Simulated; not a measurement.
# Cs2H4Ni, PBE with spin-orbit coupling: a self-consistent calculation at fixed positions

Program: an electronic-structure code (development build), plane waves with its own PAW datasets. The cell is a known structure type with other elements put in, at an estimated volume. It was generated, and needn't be a real material.

## Input

Lengths are in Å, energies in eV and positions fractional. Keys for the starting density, mixing and convergence are left out.

```yaml
crystal:
  lattice:
    - [0.0, 4.286486, 0.0]
    - [4.286486, 0.0, 0.0]
    - [2.143243, 2.143243, -7.316889]
  atoms:
    - { symbol: Cs, position: [0.358, 0.358, 0.284] }
    - { symbol: Cs, position: [0.642, 0.642, 0.716] }
    - { symbol: H, position: [0.5, 0.0, 0.0] }
    - { symbol: H, position: [0.0, 0.5, 0.0] }
    - { symbol: Ni, position: [0.0, 0.0, 0.0], spin: 2, spin_axis: [0.27062, 0.27062, -0.92387] }
    - { symbol: H, position: [0.137, 0.137, 0.726] }
    - { symbol: H, position: [0.863, 0.863, 0.274] }
kpoints:
  mp_grid: { grid: [5, 5, 3], shift: [0.0, 0.0, 0.5] }
magnetization:
  noncollinear: true
  spin_orbit: true
scf:
  occupations: { method: fermi_dirac }
hamiltonian:
  pseudopotentials: { kind: paw_fr }
  xc: pbe
basis:
  ecutwfc: 420
```

## Result

- Free energy: -17252.6725 eV per cell, -2464.6675 eV per atom (its zero depends on the PAW datasets)
- Energy extrapolated to zero smearing: -17252.6394 eV per cell
- Valence electrons: 40
- k-points at the start of the run: 24
- Spin: spinor wavefunctions
- Total spin moment of the cell: about (0.1, 0.1, -0.3) μB

Electrons near each atom are the smooth valence density's integral over a sphere (radii in Å: Cs 1.40, H 0.66, Ni 1.38). The spheres may overlap, only waves up to 11 Å⁻¹ are summed, and the values aren't ionic charges. The spin moments are the program's own, under a smooth weight round each atom that overlaps its neighbours', so an atom can show some of a neighbour's spin and they needn't add up to the total.

| Atom | Electrons | Spin moment (x, y, z), μB |
|---|---|---|
| Cs 1 | 6.71 | 0.00, 0.00, 0.00 |
| Cs 2 | 6.71 | 0.00, 0.00, 0.00 |
| H 3 | 0.56 | 0.00, 0.00, -0.01 |
| H 4 | 0.56 | 0.00, 0.00, -0.01 |
| Ni 5 | 17.11 | 0.07, 0.07, -0.24 |
| H 6 | 0.59 | 0.01, 0.01, -0.02 |
| H 7 | 0.59 | 0.01, 0.01, -0.02 |

Long-wave Fourier components of the smooth valence density, as its integral over the cell times exp(-iG·r), in electrons:

| h k l | d, Å | Re | Im |
|---|---|---|---|
| 0 0 1 | 7.317 | 15.8 | 0.00 |
| 0 1 0 | 4.114 | 10.4 | 0.00 |
| 0 1 1 | 4.114 | 10.4 | 0.00 |
| 1 0 0 | 4.114 | 10.4 | 0.00 |
| 1 0 1 | 4.114 | 10.4 | 0.00 |
| 0 0 2 | 3.658 | 6.98 | 0.00 |
| 0 1 2 | 3.220 | 18.8 | 0.00 |
| 0 1 -1 | 3.220 | 18.8 | 0.00 |
| 1 0 2 | 3.220 | 18.8 | 0.00 |
| 1 0 -1 | 3.220 | 18.8 | 0.00 |
| 1 1 1 | 3.031 | 19.8 | 0.00 |
| 1 -1 0 | 3.031 | 19.8 | 0.00 |
| 1 1 0 | 2.800 | 10.3 | 0.00 |
| 1 1 2 | 2.800 | 10.3 | 0.00 |

This state isn't known to be the ground state.
